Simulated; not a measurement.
# Rh8B4, PBE: a self-consistent calculation at fixed positions

Program: an electronic-structure code (development build), plane waves with its own PAW datasets. The cell is strained, with displaced atoms. It was generated, and needn't be a real material.

## Input

Lengths are in Å, energies in eV and positions fractional. Keys for the starting density, mixing and convergence are left out.

```yaml
crystal:
  lattice:
    - [5.297556, -0.095608, -0.037764]
    - [-0.070207, 4.007365, 0.052013]
    - [-0.051839, 0.097231, 7.220627]
  atoms:
    - { symbol: Rh, position: [0.145292, 0.230671, 0.57532] }
    - { symbol: Rh, position: [0.30618, 0.751789, 0.063929] }
    - { symbol: Rh, position: [0.660926, 0.255916, 0.918635] }
    - { symbol: Rh, position: [0.832714, 0.737065, 0.431634] }
    - { symbol: Rh, position: [0.994904, 0.242123, 0.180004] }
    - { symbol: Rh, position: [0.495076, 0.750104, 0.712539] }
    - { symbol: Rh, position: [0.530498, 0.244774, 0.315976] }
    - { symbol: Rh, position: [0.95664, 0.749279, 0.793272] }
    - { symbol: B, position: [0.715376, 0.253263, 0.603091] }
    - { symbol: B, position: [0.803637, 0.723002, 0.085112] }
    - { symbol: B, position: [0.215063, 0.221441, 0.895005] }
    - { symbol: B, position: [0.23939, 0.716999, 0.403327] }
kpoints:
  mp_grid: { grid: [4, 5, 3], shift: [0.0, 0.5, 0.5] }
magnetization:
  spin_polarized: false
scf:
  occupations: { method: fermi_dirac }
  lower_state_search: "off"
hamiltonian:
  pseudopotentials: { kind: paw }
  xc: pbe
basis:
  ecutwfc: 420
```

## Result

- Free energy: -51845.9231 eV per cell, -4320.4936 eV per atom (its zero depends on the PAW datasets)
- Energy extrapolated to zero smearing: -51845.7569 eV per cell
- Valence electrons: 148
- k-points at the start of the run: 31
- Spin: not polarised

Electrons near each atom are the smooth valence density's integral over a sphere (radii in Å: Rh 1.40, B 1.15). The spheres may overlap, only waves up to 11 Å⁻¹ are summed, and the values aren't ionic charges.

| Atom | Electrons |
|---|---|
| Rh 1 | 16.32 |
| Rh 2 | 16.23 |
| Rh 3 | 16.41 |
| Rh 4 | 16.39 |
| Rh 5 | 16.32 |
| Rh 6 | 16.30 |
| Rh 7 | 16.17 |
| Rh 8 | 16.42 |
| B 9 | 2.64 |
| B 10 | 2.55 |
| B 11 | 2.55 |
| B 12 | 2.49 |

Long-wave Fourier components of the smooth valence density, as its integral over the cell times exp(-iG·r), in electrons:

| h k l | d, Å | Re | Im |
|---|---|---|---|
| 0 0 1 | 7.218 | 0.88 | 4.28 |
| 1 0 0 | 5.295 | 3.98 | 6.34 |
| 1 0 -1 | 4.297 | -3.78 | -0.67 |
| 1 0 1 | 4.242 | -6.33 | -4.18 |
| 0 1 0 | 4.004 | 0.79 | 0.02 |
| 0 0 2 | 3.609 | -5.07 | 1.47 |
| 0 1 1 | 3.541 | -20.7 | 0.96 |
| 0 1 -1 | 3.464 | 19.9 | 0.26 |
| 1 -1 0 | 3.249 | -0.81 | -3.35 |
| 1 1 0 | 3.141 | 2.07 | -1.68 |
| 1 0 -2 | 3.001 | 30.0 | 4.28 |
| 1 -1 -1 | 2.996 | -26.0 | -2.98 |
| 1 0 2 | 2.963 | -23.8 | -13.7 |
| 1 -1 1 | 2.931 | -27.7 | 6.39 |

This state isn't known to be the ground state.
